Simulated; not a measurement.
# Rb2Sm6Zn2, PBE: a self-consistent calculation at fixed positions

Program: an electronic-structure code (development build), plane waves with its own PAW datasets. The cell is a known structure type with other elements put in, at an estimated volume. It was generated, and needn't be a real material.

## Input

Lengths are in Å, energies in eV and positions fractional. Keys for the starting density, mixing and convergence are left out.

```yaml
crystal:
  lattice:
    - [3.7425, 6.482199, 0.0]
    - [-3.7425, 6.482199, 0.0]
    - [0.0, 0.0, 6.563167]
  atoms:
    - { symbol: Rb, position: [0.3333, 0.3334, 0.75] }
    - { symbol: Rb, position: [0.6666, 0.6667, 0.25] }
    - { symbol: Sm, position: [0.16, 0.16, 0.25] }
    - { symbol: Sm, position: [0.84, 0.32, 0.75] }
    - { symbol: Sm, position: [0.68, 0.16, 0.25] }
    - { symbol: Sm, position: [0.84, 0.84, 0.75] }
    - { symbol: Sm, position: [0.16, 0.68, 0.25] }
    - { symbol: Sm, position: [0.32, 0.84, 0.75] }
    - { symbol: Zn, position: [0.0, 0.0, 0.0] }
    - { symbol: Zn, position: [0.0, 0.0, 0.5] }
kpoints:
  mp_grid: { grid: [3, 3, 3], shift: [0.0, 0.0, 0.0] }
magnetization:
  spin_polarized: false
scf:
  occupations: { method: fermi_dirac }
  lower_state_search: "off"
hamiltonian:
  pseudopotentials: { kind: paw }
  xc: pbe
basis:
  ecutwfc: 420
```

## Result

- Free energy: -62607.0235 eV per cell, -6260.7024 eV per atom (its zero depends on the PAW datasets)
- Energy extrapolated to zero smearing: -62604.5516 eV per cell
- Valence electrons: 138
- k-points at the start of the run: 8
- Spin: not polarised

Electrons near each atom are the smooth valence density's integral over a sphere (radii in Å: Rb 1.40, Sm 1.40, Zn 1.40). The spheres may overlap, only waves up to 11 Å⁻¹ are summed, and the values aren't ionic charges.

| Atom | Electrons |
|---|---|
| Rb 1 | 7.51 |
| Rb 2 | 7.51 |
| Sm 3 | 13.83 |
| Sm 4 | 13.83 |
| Sm 5 | 13.83 |
| Sm 6 | 13.83 |
| Sm 7 | 13.84 |
| Sm 8 | 13.84 |
| Zn 9 | 11.93 |
| Zn 10 | 11.93 |

Long-wave Fourier components of the smooth valence density, as its integral over the cell times exp(-iG·r), in electrons:

| h k l | d, Å | Re | Im |
|---|---|---|---|
| 0 1 0 | 6.482 | 32.5 | 0.00 |
| 1 0 0 | 6.482 | 32.5 | 0.00 |
| 1 1 0 | 6.482 | 32.5 | 0.00 |
| 0 1 1 | 4.612 | -7.86 | 0.00 |
| 0 1 -1 | 4.612 | 7.86 | 0.00 |
| 1 0 1 | 4.612 | -7.86 | 0.00 |
| 1 0 -1 | 4.612 | 7.86 | 0.00 |
| 1 1 1 | 4.612 | 7.86 | 0.00 |
| 1 1 -1 | 4.612 | -7.86 | 0.00 |
| 1 -1 0 | 3.743 | 9.01 | 0.01 |
| 1 2 0 | 3.743 | 9.01 | 0.00 |
| 2 1 0 | 3.743 | 9.01 | 0.00 |
| 0 0 2 | 3.282 | -47.6 | 0.00 |
| 0 2 0 | 3.241 | -14.5 | 0.00 |

This state isn't known to be the ground state.
